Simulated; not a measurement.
# O2, PBE: a self-consistent calculation at fixed positions

Program: an electronic-structure code (development build), plane waves with its own PAW datasets. The system is an isolated atom, molecule or cluster in a periodic box.

## Input

Lengths are in Å, energies in eV and positions fractional. Keys for the starting density, mixing and convergence are left out.

```yaml
crystal:
  lattice:
    - [10.036031, 0.0, 0.0]
    - [0.0, 6.820499, 0.0]
    - [0.0, 0.0, 6.815697]
  atoms:
    - { symbol: O, position: [0.465254, 0.075832, 0.917856] }
    - { symbol: O, position: [0.56945, 0.102132, 0.091962] }
kpoints:
  mp_grid: { grid: [1, 1, 1], shift: [0.0, 0.0, 0.0] }
magnetization:
  spin_polarized: false
scf:
  occupations: { method: fermi_dirac }
  lower_state_search: "off"
hamiltonian:
  pseudopotentials: { kind: paw }
  xc: pbe
basis:
  ecutwfc: 420
```

## Result

- Free energy: -1126.8055 eV per cell, -563.4027 eV per atom (its zero depends on the PAW datasets)
- Energy extrapolated to zero smearing: -1126.6668 eV per cell
- Valence electrons: 12
- k-points at the start of the run: 1
- Spin: not polarised

Electrons near each atom are the smooth valence density's integral over a sphere (radii in Å: O 0.95). The spheres may overlap, only waves up to 11 Å⁻¹ are summed, and the values aren't ionic charges.

| Atom | Electrons |
|---|---|
| O 1 | 5.17 |
| O 2 | 5.17 |

Long-wave Fourier components of the smooth valence density, as its integral over the cell times exp(-iG·r), in electrons:

| h k l | d, Å | Re | Im |
|---|---|---|---|
| 1 0 0 | 10.036 | -10.9 | 1.19 |
| 0 1 0 | 6.821 | 9.39 | -5.88 |
| 0 0 1 | 6.816 | 9.52 | -0.29 |
| 1 1 0 | 5.641 | -7.75 | 6.11 |
| 1 -1 0 | 5.641 | -9.39 | -4.54 |
| 1 0 1 | 5.638 | -6.87 | 0.97 |
| 1 0 -1 | 5.638 | -10.5 | 0.82 |
| 2 0 0 | 5.018 | 8.12 | -1.80 |
| 0 1 1 | 4.821 | 6.96 | -4.66 |
| 0 1 -1 | 4.821 | 7.99 | -4.66 |
| 1 1 1 | 4.346 | -4.44 | 3.73 |
| 1 1 -1 | 4.346 | -7.95 | 5.89 |
| 1 -1 1 | 4.346 | -6.45 | -2.87 |
| 1 -1 -1 | 4.346 | -8.46 | -4.41 |

This state isn't known to be the ground state.
